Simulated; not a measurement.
# SrF2, r2SCAN: a self-consistent calculation at fixed positions

Program: an electronic-structure code (development build), plane waves with its own PAW datasets. The cell is a slab in vacuum. It was generated, and needn't be a real material.

## Input

Lengths are in Å, energies in eV and positions fractional. Keys for the starting density, mixing and convergence are left out.

```yaml
crystal:
  lattice:
    - [3.991087, 0.0, 0.0]
    - [1.998686, -3.456907, 0.0]
    - [0.0, 0.0, 18.45894978]
  atoms:
    - { symbol: Sr, position: [0.202543, 0.155049, 0.50728619] }
    - { symbol: F, position: [0.585032, 0.44636, 0.53951877] }
    - { symbol: F, position: [0.883518, 0.757733, 0.46048124] }
kpoints:
  mp_grid: { grid: [5, 5, 1], shift: [0.0, 0.0, 0.0] }
magnetization:
  spin_polarized: false
scf:
  occupations: { method: fermi_dirac }
  lower_state_search: "off"
hamiltonian:
  pseudopotentials: { kind: paw }
  xc: r2scan
efield:
  axis: 3
  dipole_correction: true
basis:
  ecutwfc: 500
```

## Result

- Free energy: -5180.4350 eV per cell, -1726.8117 eV per atom (its zero depends on the PAW datasets)
- Energy extrapolated to zero smearing: -5180.4350 eV per cell
- Valence electrons: 24
- k-points at the start of the run: 13
- Spin: not polarised

Electrons near each atom are the smooth valence density's integral over a sphere (radii in Å: Sr 1.40, F 0.96). The spheres may overlap, only waves up to 11 Å⁻¹ are summed, and the values aren't ionic charges.

| Atom | Electrons |
|---|---|
| Sr 1 | 8.13 |
| F 2 | 6.77 |
| F 3 | 6.75 |

Long-wave Fourier components of the smooth valence density, as its integral over the cell times exp(-iG·r), in electrons:

| h k l | d, Å | Re | Im |
|---|---|---|---|
| 0 0 1 | 18.459 | -23.2 | 0.41 |
| 0 0 2 | 9.229 | 21.1 | -0.77 |
| 0 0 3 | 6.153 | -17.8 | 1.06 |
| 0 0 4 | 4.615 | 13.8 | -1.26 |
| 0 0 5 | 3.692 | -9.67 | 1.36 |
| 1 1 0 | 3.458 | -1.27 | -0.72 |
| 0 1 0 | 3.457 | -2.35 | -0.43 |
| 1 0 0 | 3.455 | 0.86 | 1.94 |
| 1 1 1 | 3.399 | 2.93 | 3.01 |
| 1 1 -1 | 3.399 | -0.33 | -1.44 |
| 0 1 1 | 3.398 | 4.36 | -0.81 |
| 0 1 -1 | 3.398 | 0.02 | 1.84 |
| 1 0 1 | 3.396 | -0.40 | -4.04 |
| 1 0 -1 | 3.396 | -1.34 | 0.56 |

This state isn't known to be the ground state.
